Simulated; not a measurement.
# Sr2FeN2, r2SCAN with spin-orbit coupling: a self-consistent calculation at fixed positions

Program: an electronic-structure code (development build), plane waves with its own PAW datasets. The cell is a known structure type with other elements put in, at an estimated volume. It was generated, and needn't be a real material.

## Input

Lengths are in Å, energies in eV and positions fractional. Keys for the starting density, mixing and convergence are left out.

```yaml
crystal:
  lattice:
    - [0.0, 3.883678, 0.0]
    - [3.883678, 0.0, 0.0]
    - [1.941839, 1.941839, -6.512572]
  atoms:
    - { symbol: Sr, position: [0.3409, 0.3409, 0.3182] }
    - { symbol: Sr, position: [0.6591, 0.6591, 0.6818] }
    - { symbol: Fe, position: [0.0, 0.0, 0.0], spin: 4, spin_axis: [0.27474, 0.27474, -0.92143] }
    - { symbol: "N", position: [0.1449, 0.1449, 0.7102] }
    - { symbol: "N", position: [0.8551, 0.8551, 0.2898] }
kpoints:
  mp_grid: { grid: [5, 5, 3], shift: [0.0, 0.0, 0.5] }
magnetization:
  noncollinear: true
  spin_orbit: true
scf:
  occupations: { method: gaussian, width: 0.1075 }
hamiltonian:
  pseudopotentials: { kind: paw_fr }
  xc: r2scan
basis:
  ecutwfc: 500
```

## Result

- Free energy: -12358.7219 eV per cell, -2471.7444 eV per atom (its zero depends on the PAW datasets)
- Energy extrapolated to zero smearing: -12358.7166 eV per cell
- Valence electrons: 46
- k-points at the start of the run: 24
- Spin: spinor wavefunctions
- Total spin moment of the cell: about (1.0, 1.0, -3.4) μB

Electrons near each atom are the smooth valence density's integral over a sphere (radii in Å: Sr 1.40, Fe 1.40, N 1.02). The spheres may overlap, only waves up to 11 Å⁻¹ are summed, and the values aren't ionic charges. The spin moments are the program's own, under a smooth weight round each atom that overlaps its neighbours', so an atom can show some of a neighbour's spin and they needn't add up to the total.

| Atom | Electrons | Spin moment (x, y, z), μB |
|---|---|---|
| Sr 1 | 8.09 | 0.00, 0.00, -0.01 |
| Sr 2 | 8.09 | 0.00, 0.00, -0.01 |
| Fe 3 | 15.72 | 0.86, 0.86, -2.89 |
| N 4 | 4.77 | 0.07, 0.07, -0.25 |
| N 5 | 4.77 | 0.07, 0.07, -0.25 |

Long-wave Fourier components of the smooth valence density, as the integral over the cell of the density times exp(-iG·r), in electrons:

| h k l | d, Å | Re | Im |
|---|---|---|---|
| 0 0 1 | 6.513 | 5.49 | 0.00 |
| 0 1 0 | 3.722 | 11.3 | 0.00 |
| 0 1 1 | 3.722 | 11.3 | 0.00 |
| 1 0 0 | 3.722 | 11.3 | 0.00 |
| 1 0 1 | 3.722 | 11.3 | 0.00 |
| 0 0 2 | 3.256 | -1.72 | 0.00 |
| 0 1 2 | 2.895 | 13.7 | 0.00 |
| 0 1 -1 | 2.895 | 13.7 | 0.00 |
| 1 0 2 | 2.895 | 13.7 | 0.00 |
| 1 0 -1 | 2.895 | 13.7 | 0.00 |
| 1 1 1 | 2.746 | 25.4 | 0.00 |
| 1 -1 0 | 2.746 | 25.4 | 0.00 |
| 1 1 0 | 2.530 | 5.48 | 0.00 |
| 1 1 2 | 2.530 | 5.48 | 0.00 |

This state isn't known to be the ground state.
